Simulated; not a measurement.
# Bi2Au2P2Se5, PBE: a self-consistent calculation at fixed positions

Program: an electronic-structure code (development build), plane waves with its own PAW datasets. The cell is a crystal's, with a point defect. It was generated, and needn't be a real material.

## Input

Lengths are in Å, energies in eV and positions fractional. Keys for the starting density, mixing and convergence are left out.

```yaml
crystal:
  lattice:
    - [6.082793, 3.533613, -0.0442]
    - [6.097462, -3.558664, -0.029367]
    - [-1.876618, -3.527287, -6.871857]
  atoms:
    - { symbol: Bi, position: [0.04184, 0.294501, 0.752052] }
    - { symbol: Bi, position: [0.960904, 0.722355, 0.257592] }
    - { symbol: Au, position: [0.230639, 0.768917, 0.012087] }
    - { symbol: Au, position: [0.774996, 0.228542, 0.02263] }
    - { symbol: P, position: [0.390829, 0.993104, 0.373915] }
    - { symbol: P, position: [0.619113, 0.962593, 0.641496] }
    - { symbol: Se, position: [0.433842, 0.224561, 0.208214] }
    - { symbol: Se, position: [0.570293, 0.761392, 0.803153] }
    - { symbol: Se, position: [0.980723, 0.800014, 0.682661] }
    - { symbol: Se, position: [0.521721, 0.707428, 0.324298] }
    - { symbol: Se, position: [0.045139, 0.168536, 0.366939] }
kpoints:
  mp_grid: { grid: [4, 3, 3], shift: [0.0, 0.5, 0.0] }
magnetization:
  spin_polarized: false
scf:
  occupations: { method: fermi_dirac }
  lower_state_search: "off"
hamiltonian:
  pseudopotentials: { kind: paw }
  xc: pbe
basis:
  ecutwfc: 420
```

## Result

- Free energy: -79943.5756 eV per cell, -7267.5978 eV per atom (its zero depends on the PAW datasets)
- Energy extrapolated to zero smearing: -79943.4646 eV per cell
- Valence electrons: 158
- k-points at the start of the run: 19
- Spin: not polarised

Electrons near each atom are the smooth valence density's integral over a sphere (radii in Å: Bi 1.40, Au 1.40, P 1.39, Se 1.40). The spheres may overlap, only waves up to 11 Å⁻¹ are summed, and the values aren't ionic charges.

| Atom | Electrons |
|---|---|
| Bi 1 | 12.54 |
| Bi 2 | 12.55 |
| Au 3 | 17.95 |
| Au 4 | 17.70 |
| P 5 | 6.10 |
| P 6 | 5.44 |
| Se 7 | 14.91 |
| Se 8 | 15.03 |
| Se 9 | 15.31 |
| Se 10 | 15.66 |
| Se 11 | 15.24 |

Long-wave Fourier components of the smooth valence density, as its integral over the cell times exp(-iG·r), in electrons:

| h k l | d, Å | Re | Im |
|---|---|---|---|
| 0 0 1 | 6.891 | 14.5 | -14.3 |
| 1 1 0 | 5.883 | 8.77 | -14.6 |
| 0 1 0 | 5.870 | 17.0 | 16.3 |
| 1 0 -1 | 5.838 | 2.33 | -13.7 |
| 1 0 0 | 5.305 | 9.95 | -0.04 |
| 0 1 1 | 5.302 | -18.4 | -4.11 |
| 1 1 -1 | 5.184 | 21.8 | 14.1 |
| 1 1 1 | 3.994 | 28.4 | 2.26 |
| 0 1 -1 | 3.934 | 10.6 | -2.65 |
| 1 0 -2 | 3.914 | -0.54 | 6.27 |
| 1 -1 -1 | 3.546 | -15.0 | -1.95 |
| 1 2 0 | 3.529 | -3.85 | 4.39 |
| 2 1 -1 | 3.516 | 13.6 | -2.13 |
| 1 0 1 | 3.453 | -16.2 | 13.6 |

This state isn't known to be the ground state.
